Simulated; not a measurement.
# Sc2Co4, a composed functional: a self-consistent calculation at fixed positions

Program: an electronic-structure code (development build), plane waves with its own PAW datasets. The cell is a known structure type with other elements put in, then strained and with its atoms displaced. It was generated, and needn't be a real material.

## Input

Lengths are in Å, energies in eV and positions fractional. Keys for the starting density, mixing and convergence are left out.

```yaml
crystal:
  lattice:
    - [-0.015903, 3.472391, 3.443487]
    - [3.482074, -0.002419, 3.430003]
    - [3.482539, 3.459372, -0.002884]
  atoms:
    - { symbol: Sc, position: [0.046797, 0.044028, 0.908149] }
    - { symbol: Sc, position: [0.230969, 0.277972, 0.233268] }
    - { symbol: Co, position: [0.60234, 0.575551, 0.666741] }
    - { symbol: Co, position: [0.135776, 0.65101, 0.582556] }
    - { symbol: Co, position: [0.6214, 0.592106, 0.164127] }
    - { symbol: Co, position: [0.582876, 0.182431, 0.610295] }
kpoints:
  mp_grid: { grid: [5, 5, 5], shift: [0.0, 0.0, 0.0] }
magnetization:
  spin_polarized: false
scf:
  occupations: { method: gaussian, width: 0.0136 }
  lower_state_search: "off"
hamiltonian:
  pseudopotentials: { kind: paw }
  xc: { exchange: slater, correlation: none }
basis:
  ecutwfc: 420
```

## Result

- Free energy: -24082.0876 eV per cell, -4013.6813 eV per atom (its zero depends on the PAW datasets)
- Energy extrapolated to zero smearing: -24082.0874 eV per cell
- Valence electrons: 90
- k-points at the start of the run: 63
- Spin: not polarised

Electrons near each atom are the smooth valence density's integral over a sphere (radii in Å: Sc 1.40, Co 1.39). The spheres may overlap, only waves up to 11 Å⁻¹ are summed, and the values aren't ionic charges.

| Atom | Electrons |
|---|---|
| Sc 1 | 9.78 |
| Sc 2 | 9.74 |
| Co 3 | 17.12 |
| Co 4 | 17.01 |
| Co 5 | 17.12 |
| Co 6 | 17.31 |

Long-wave Fourier components of the smooth valence density, as its integral over the cell times exp(-iG·r), in electrons:

| h k l | d, Å | Re | Im |
|---|---|---|---|
| 1 0 0 | 4.017 | -16.3 | 4.68 |
| 0 0 1 | 3.997 | -15.7 | 12.8 |
| 0 1 0 | 3.996 | -20.9 | 3.05 |
| 1 1 1 | 3.993 | -14.6 | -10.7 |
| 0 1 1 | 3.490 | 5.88 | 2.18 |
| 1 0 1 | 3.467 | 3.32 | 0.75 |
| 1 1 0 | 3.438 | 12.2 | -2.12 |
| 1 -1 0 | 2.465 | 12.0 | -10.1 |
| 1 0 -1 | 2.455 | 8.39 | 3.08 |
| 1 1 2 | 2.454 | 9.29 | 11.7 |
| 2 1 1 | 2.445 | 10.2 | -0.93 |
| 1 2 1 | 2.444 | 11.9 | -2.73 |
| 0 1 -1 | 2.438 | 7.72 | -3.92 |
| 1 -1 -1 | 2.106 | 13.6 | 17.0 |

This state isn't known to be the ground state.
